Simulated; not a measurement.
# N2Ti2I2, HSE06: a self-consistent calculation at fixed positions

Program: an electronic-structure code (development build), plane waves with its own PAW datasets. The cell matches entry 1537488 of the Crystallography Open Database, at 1.020 times its volume per atom.

## Input

Lengths are in Å, energies in eV and positions fractional. Keys for the starting density, mixing and convergence are left out.

```yaml
crystal:
  lattice:
    - [3.967722, 0.0, 0.0]
    - [0.0, 3.538834, 0.0]
    - [0.0, 0.0, 9.01572]
  atoms:
    - { symbol: "N", position: [0.0, 0.0, 0.97] }
    - { symbol: "N", position: [0.5, 0.5, 0.03] }
    - { symbol: Ti, position: [0.0, 0.5, 0.08] }
    - { symbol: Ti, position: [0.5, 0.0, 0.92] }
    - { symbol: I, position: [0.0, 0.0, 0.315] }
    - { symbol: I, position: [0.5, 0.5, 0.685] }
kpoints:
  mp_grid: { grid: [3, 3, 1], shift: [0, 0, 0] }
magnetization:
  spin_polarized: false
scf:
  occupations: { method: methfessel_paxton, width: 0.056 }
hamiltonian:
  pseudopotentials: { kind: paw }
  xc: hse06
basis:
  ecutwfc: 420
```

## Result

The hybrid ran on the mesh above. Its free energy and density were then corrected to a 5×5×2 mesh, by adding the change that a PBE run showed between the two meshes.

- Free energy: -20808.4454 eV per cell, -3468.0742 eV per atom (its zero depends on the PAW datasets)
- Valence electrons: 68
- k-points at the start of the run: 4
- Spin: not polarised

Electrons near each atom are the smooth valence density's integral over a sphere (radii in Å: N 1.02, Ti 1.40, I 1.40). The spheres may overlap, only waves up to 11 Å⁻¹ are summed, and the values aren't ionic charges.

| Atom | Electrons |
|---|---|
| N 1 | 5.01 |
| N 2 | 5.01 |
| Ti 3 | 11.38 |
| Ti 4 | 11.38 |
| I 5 | 15.17 |
| I 6 | 15.17 |

Long-wave Fourier components of the smooth valence density, as its integral over the cell times exp(-iG·r), in electrons:

| h k l | d, Å | Re | Im |
|---|---|---|---|
| 0 0 1 | 9.016 | 16.3 | 0.00 |
| 0 0 2 | 4.508 | -0.33 | 0.00 |
| 1 0 1 | 3.632 | 0.00 | -27.8 |
| 1 0 -1 | 3.632 | 0.00 | 27.8 |
| 0 1 1 | 3.294 | 0.00 | -11.3 |
| 0 1 -1 | 3.294 | 0.00 | 11.3 |
| 0 0 3 | 3.005 | 25.9 | 0.00 |
| 1 0 2 | 2.978 | 0.00 | 5.10 |
| 1 0 -2 | 2.978 | 0.00 | -5.10 |
| 0 1 2 | 2.784 | 0.00 | 27.5 |
| 0 1 -2 | 2.784 | 0.00 | -27.5 |
| 1 1 0 | 2.641 | 11.4 | 0.00 |
| 1 -1 0 | 2.641 | 11.4 | 0.00 |
| 1 1 1 | 2.534 | -11.8 | 0.00 |

This state isn't known to be the ground state.
